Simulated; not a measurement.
# Ag4O4Rb4, a composed functional: a self-consistent calculation at fixed positions

Program: an electronic-structure code (development build), plane waves with its own PAW datasets. The cell is a slab in vacuum. It was generated, and needn't be a real material.

## Input

Lengths are in Å, energies in eV and positions fractional. Keys for the starting density, mixing and convergence are left out.

```yaml
crystal:
  lattice:
    - [7.749702, 0.0, 0.0]
    - [-2.085742, -5.308782, 0.0]
    - [0.0, 0.0, 22.22770513]
  atoms:
    - { symbol: Ag, position: [0.240383, 0.613042, 0.61759435] }
    - { symbol: Ag, position: [0.005001, 0.936172, 0.38560126] }
    - { symbol: Ag, position: [0.68734, 0.345708, 0.61635476] }
    - { symbol: Ag, position: [0.996744, 0.456259, 0.5202531] }
    - { symbol: O, position: [0.293632, 0.604867, 0.52695596] }
    - { symbol: O, position: [0.285944, 0.078044, 0.38656578] }
    - { symbol: O, position: [0.683412, 0.784231, 0.38240565] }
    - { symbol: O, position: [0.723158, 0.283326, 0.52069096] }
    - { symbol: Rb, position: [0.658731, 0.80481, 0.51284164] }
    - { symbol: Rb, position: [0.289209, 0.086776, 0.51846683] }
    - { symbol: Rb, position: [0.324853, 0.594793, 0.39783529] }
    - { symbol: Rb, position: [0.685695, 0.268504, 0.39760809] }
kpoints:
  mp_grid: { grid: [3, 4, 1], shift: [0.5, 0.0, 0.0] }
magnetization:
  spin_polarized: false
scf:
  occupations: { method: fermi_dirac }
  lower_state_search: "off"
hamiltonian:
  pseudopotentials: { kind: paw }
  xc: { exchange: { b88: 0.29, pbe: 0.71 }, correlation: pbesol }
efield:
  axis: 3
  dipole_correction: true
  amplitude: -0.209
basis:
  ecutwfc: 420
```

## Result

- Free energy: -45802.4342 eV per cell, -3816.8695 eV per atom (its zero depends on the PAW datasets)
- Energy extrapolated to zero smearing: -45802.2960 eV per cell
- Valence electrons: 136
- k-points at the start of the run: 7
- Spin: not polarised

Electrons near each atom are the smooth valence density's integral over a sphere (radii in Å: Ag 1.40, O 0.95, Rb 1.40). The spheres may overlap, only waves up to 11 Å⁻¹ are summed, and the values aren't ionic charges.

| Atom | Electrons |
|---|---|
| Ag 1 | 17.98 |
| Ag 2 | 18.00 |
| Ag 3 | 17.88 |
| Ag 4 | 18.20 |
| O 5 | 5.56 |
| O 6 | 5.48 |
| O 7 | 5.42 |
| O 8 | 5.57 |
| Rb 9 | 7.51 |
| Rb 10 | 7.49 |
| Rb 11 | 7.50 |
| Rb 12 | 7.48 |

Long-wave Fourier components of the smooth valence density, as the integral over the cell of the density times exp(-iG·r), in electrons:

| h k l | d, Å | Re | Im |
|---|---|---|---|
| 0 0 1 | 22.228 | -113 | 0.24 |
| 0 0 2 | 11.114 | 57.8 | -1.82 |
| 0 0 3 | 7.409 | 1.12 | 5.68 |
| 1 0 0 | 7.213 | 10.6 | -2.45 |
| 1 0 1 | 6.861 | -8.75 | -5.74 |
| 1 0 -1 | 6.861 | -10.9 | 9.51 |
| 1 0 2 | 6.050 | 6.49 | 9.87 |
| 1 0 -2 | 6.050 | 9.61 | -10.8 |
| 0 0 4 | 5.557 | -34.8 | -11.8 |
| 0 1 0 | 5.309 | -20.1 | -0.06 |
| 1 -1 0 | 5.300 | -23.2 | -1.50 |
| 1 0 3 | 5.168 | -4.81 | -7.31 |
| 1 0 -3 | 5.168 | -7.31 | 5.09 |
| 0 1 1 | 5.164 | 25.2 | -25.7 |

This state isn't known to be the ground state.
